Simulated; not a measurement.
# Sb2Na2Ti2O, PBE +U: a self-consistent calculation at fixed positions

Program: an electronic-structure code (development build), plane waves with its own PAW datasets. The cell is strained, with displaced atoms. It was generated, and needn't be a real material.

## Input

Lengths are in Å, energies in eV and positions fractional. Keys for the starting density, mixing and convergence are left out.

```yaml
crystal:
  lattice:
    - [0.000234, 4.180128, -0.000341]
    - [4.179993, 0.000234, 0.000571]
    - [2.088976, 2.090861, -8.330739]
  atoms:
    - { symbol: Sb, position: [0.111089, 0.156881, 0.747602] }
    - { symbol: Sb, position: [0.839108, 0.880617, 0.24285] }
    - { symbol: Na, position: [0.327145, 0.306587, 0.372246] }
    - { symbol: Na, position: [0.695334, 0.699468, 0.623333] }
    - { symbol: Ti, position: [0.473372, 0.014694, 0.997407], spin: 1.0 }
    - { symbol: Ti, position: [0.959318, 0.517847, 0.02228], spin: 1.0 }
    - { symbol: O, position: [0.495863, 0.532314, 0.988877] }
kpoints:
  mp_grid: { grid: [5, 5, 2], shift: [0.5, 0.5, 0.5] }
magnetization:
  spin_polarized: true
scf:
  occupations: { method: gaussian, width: 0.0269 }
hamiltonian:
  pseudopotentials: { kind: paw }
  xc: pbe
  hubbard:
    projectors: all-electron-ortho-atomic
    sites: [{ species: Ti, l: d, u_eff: 2.06 }]
basis:
  ecutwfc: 420
```

## Result

- Free energy: -21509.7433 eV per cell, -3072.8205 eV per atom (its zero depends on the PAW datasets)
- Energy extrapolated to zero smearing: -21509.7433 eV per cell
- Valence electrons: 78
- k-points at the start of the run: 25
- Spin: collinear
- Total spin moment of the cell: about 2.0 μB

Electrons near each atom are the smooth valence density's integral over a sphere (radii in Å: Sb 1.40, Na 1.40, Ti 1.40, O 0.95). The spheres may overlap, only waves up to 11 Å⁻¹ are summed, and the values aren't ionic charges. The spin moments are the program's own, from other spheres that don't overlap.

| Atom | Electrons | Spin moment, μB |
|---|---|---|
| Sb 1 | 13.22 | -0.11 |
| Sb 2 | 13.34 | -0.06 |
| Na 3 | 8.31 | -0.01 |
| Na 4 | 8.30 | -0.01 |
| Ti 5 | 10.96 | 0.73 |
| Ti 6 | 10.98 | 0.73 |
| O 7 | 5.72 | -0.04 |

Long-wave Fourier components of the smooth valence density, as its integral over the cell times exp(-iG·r), in electrons:

| h k l | d, Å | Re | Im |
|---|---|---|---|
| 0 0 1 | 8.331 | 16.2 | -1.09 |
| 0 0 2 | 4.165 | 0.11 | -2.82 |
| 1 0 1 | 4.055 | 6.26 | 2.34 |
| 0 1 0 | 4.055 | 4.38 | -0.35 |
| 1 0 0 | 4.054 | 3.17 | 3.37 |
| 0 1 1 | 4.054 | 5.80 | 0.75 |
| 0 1 -1 | 3.340 | -6.51 | 1.99 |
| 1 0 2 | 3.340 | -3.74 | -5.76 |
| 1 0 -1 | 3.340 | -6.66 | -0.81 |
| 0 1 2 | 3.339 | -3.04 | 3.65 |
| 1 1 1 | 2.956 | 20.6 | -0.97 |
| 1 -1 0 | 2.956 | 20.8 | 0.66 |
| 1 1 0 | 2.786 | -21.3 | -1.50 |
| 1 -1 1 | 2.786 | -18.9 | -1.81 |

This state isn't known to be the ground state.
